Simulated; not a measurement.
# Ba4Sb4Se4Si2, PBE: a self-consistent calculation at fixed positions

Program: an electronic-structure code (development build), plane waves with its own PAW datasets. The cell is a known structure type with other elements put in, then strained and with its atoms displaced. It was generated, and needn't be a real material.

## Input

Lengths are in Å, energies in eV and positions fractional. Keys for the starting density, mixing and convergence are left out.

```yaml
crystal:
  lattice:
    - [7.079182, -0.073152, -0.147485]
    - [-0.07185, 6.958024, -0.19438]
    - [-3.01637, -0.208781, 8.529531]
  atoms:
    - { symbol: Ba, position: [0.245848, 0.23515, 0.061641] }
    - { symbol: Ba, position: [0.741042, 0.736716, 0.924717] }
    - { symbol: Sb, position: [0.591258, 0.261632, 0.421357] }
    - { symbol: Sb, position: [0.383323, 0.746526, 0.606316] }
    - { symbol: Se, position: [0.981491, 0.489091, 0.243959] }
    - { symbol: Se, position: [0.010938, 0.980278, 0.754896] }
    - { symbol: Se, position: [0.99416, 0.502455, 0.764141] }
    - { symbol: Se, position: [0.000753, 0.022275, 0.238779] }
    - { symbol: Si, position: [0.769474, 0.252515, 0.704916] }
    - { symbol: Si, position: [0.197595, 0.772099, 0.297309] }
    - { symbol: Ba, position: [0.225023, 0.227215, 0.543313] }
    - { symbol: Ba, position: [0.77777, 0.745093, 0.432315] }
    - { symbol: Sb, position: [0.60487, 0.251222, 0.888476] }
    - { symbol: Sb, position: [0.411224, 0.747013, 0.130039] }
kpoints:
  mp_grid: { grid: [3, 3, 2], shift: [0.5, 0.0, 0.5] }
magnetization:
  spin_polarized: false
scf:
  occupations: { method: fermi_dirac }
  lower_state_search: "off"
hamiltonian:
  pseudopotentials: { kind: paw }
  xc: pbe
basis:
  ecutwfc: 420
```

## Result

- Free energy: -72894.0546 eV per cell, -5206.7182 eV per atom (its zero depends on the PAW datasets)
- Energy extrapolated to zero smearing: -72893.8909 eV per cell
- Valence electrons: 172
- k-points at the start of the run: 9
- Spin: not polarised

Electrons near each atom are the smooth valence density's integral over a sphere (radii in Å: Ba 1.40, Sb 1.40, Se 1.40, Si 1.40). The spheres may overlap, only waves up to 11 Å⁻¹ are summed, and the values aren't ionic charges.

| Atom | Electrons |
|---|---|
| Ba 1 | 7.40 |
| Ba 2 | 7.41 |
| Sb 3 | 13.22 |
| Sb 4 | 13.10 |
| Se 5 | 15.06 |
| Se 6 | 15.03 |
| Se 7 | 15.13 |
| Se 8 | 15.23 |
| Si 9 | 3.70 |
| Si 10 | 3.56 |
| Ba 11 | 7.44 |
| Ba 12 | 7.44 |
| Sb 13 | 13.26 |
| Sb 14 | 13.20 |

Long-wave Fourier components of the smooth valence density, as its integral over the cell times exp(-iG·r), in electrons:

| h k l | d, Å | Re | Im |
|---|---|---|---|
| 0 0 1 | 8.455 | -2.00 | 0.31 |
| 0 1 0 | 6.949 | -0.51 | -0.96 |
| 1 0 0 | 6.621 | 19.5 | 0.69 |
| 1 0 -1 | 6.435 | 8.33 | 2.58 |
| 0 1 -1 | 5.524 | -3.11 | 0.21 |
| 0 1 1 | 5.225 | 2.26 | 0.07 |
| 1 -1 0 | 4.889 | -6.72 | -5.51 |
| 1 1 -1 | 4.734 | 2.54 | -4.14 |
| 1 -1 -1 | 4.708 | -3.64 | 5.50 |
| 1 1 0 | 4.703 | 9.46 | -6.15 |
| 1 0 1 | 4.497 | -1.99 | 1.76 |
| 1 0 -2 | 4.324 | -20.9 | -1.31 |
| 0 0 2 | 4.227 | -29.7 | 0.61 |
| 1 -1 1 | 3.877 | 7.09 | -0.29 |

This state isn't known to be the ground state.
